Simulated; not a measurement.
# Pb2Ga4Sn8, a composed functional: a self-consistent calculation at fixed positions

Program: an electronic-structure code (development build), plane waves with its own PAW datasets. The cell is a known structure type with other elements put in, then strained and with its atoms displaced. It was generated, and needn't be a real material.

## Input

Lengths are in Å, energies in eV and positions fractional. Keys for the starting density, mixing and convergence are left out.

```yaml
crystal:
  lattice:
    - [3.536435, 0.062927, 5.592276]
    - [0.058692, 10.139727, 0.081453]
    - [-3.04315, 0.026056, 5.537018]
  atoms:
    - { symbol: Pb, position: [0.062153, 0.240343, 0.975528] }
    - { symbol: Pb, position: [0.958908, 0.742275, 0.022494] }
    - { symbol: Ga, position: [0.326107, 0.056004, 0.374995] }
    - { symbol: Ga, position: [0.67202, 0.95484, 0.705615] }
    - { symbol: Ga, position: [0.664469, 0.562659, 0.717349] }
    - { symbol: Ga, position: [0.349239, 0.450727, 0.366977] }
    - { symbol: Sn, position: [0.362711, 0.062842, 0.983784] }
    - { symbol: Sn, position: [0.347637, 0.451911, 0.9978] }
    - { symbol: Sn, position: [0.000648, 0.000155, 0.692606] }
    - { symbol: Sn, position: [0.98463, 0.492003, 0.690341] }
    - { symbol: Sn, position: [0.642486, 0.851148, 0.343251] }
    - { symbol: Sn, position: [0.614317, 0.553642, 0.383228] }
    - { symbol: Sn, position: [0.627106, 0.758316, 0.853909] }
    - { symbol: Sn, position: [0.364429, 0.252317, 0.498224] }
kpoints:
  mp_grid: { grid: [3, 2, 3], shift: [0.5, 0.5, 0.5] }
magnetization:
  spin_polarized: false
scf:
  occupations: { method: fermi_dirac }
  lower_state_search: "off"
hamiltonian:
  pseudopotentials: { kind: paw }
  xc:
    exchange: { pbe: { weight: 1.0, kappa: 0.529, mu: 0.2302 } }
    correlation: pbesol
basis:
  ecutwfc: 420
```

## Result

- Free energy: -87250.5583 eV per cell, -6232.1827 eV per atom (its zero depends on the PAW datasets)
- Energy extrapolated to zero smearing: -87250.4561 eV per cell
- Valence electrons: 192
- k-points at the start of the run: 9
- Spin: not polarised

Electrons near each atom are the smooth valence density's integral over a sphere (radii in Å: Pb 1.40, Ga 1.40, Sn 1.40). The spheres may overlap, only waves up to 11 Å⁻¹ are summed, and the values aren't ionic charges.

| Atom | Electrons |
|---|---|
| Pb 1 | 12.21 |
| Pb 2 | 12.32 |
| Ga 3 | 12.87 |
| Ga 4 | 13.17 |
| Ga 5 | 13.42 |
| Ga 6 | 13.35 |
| Sn 7 | 12.61 |
| Sn 8 | 12.50 |
| Sn 9 | 12.68 |
| Sn 10 | 12.60 |
| Sn 11 | 12.54 |
| Sn 12 | 12.75 |
| Sn 13 | 12.86 |
| Sn 14 | 12.78 |

Long-wave Fourier components of the smooth valence density, as its integral over the cell times exp(-iG·r), in electrons:

| h k l | d, Å | Re | Im |
|---|---|---|---|
| 0 1 0 | 10.138 | -4.07 | 5.49 |
| 1 0 0 | 5.792 | -24.9 | -1.95 |
| 1 0 1 | 5.562 | -3.52 | 15.8 |
| 0 0 1 | 5.531 | -3.68 | 20.4 |
| 0 2 0 | 5.069 | 36.1 | -0.35 |
| 1 1 0 | 5.068 | -46.8 | -6.09 |
| 1 -1 0 | 4.992 | 56.0 | 2.26 |
| 1 1 1 | 4.909 | 7.20 | -4.41 |
| 0 1 -1 | 4.858 | 10.7 | 2.27 |
| 0 1 1 | 4.853 | -3.95 | 9.89 |
| 1 -1 1 | 4.844 | -15.6 | 4.40 |
| 1 2 0 | 3.848 | -18.7 | -7.51 |
| 1 -2 0 | 3.782 | -9.60 | -5.30 |
| 1 2 1 | 3.776 | -45.2 | 7.75 |

This state isn't known to be the ground state.
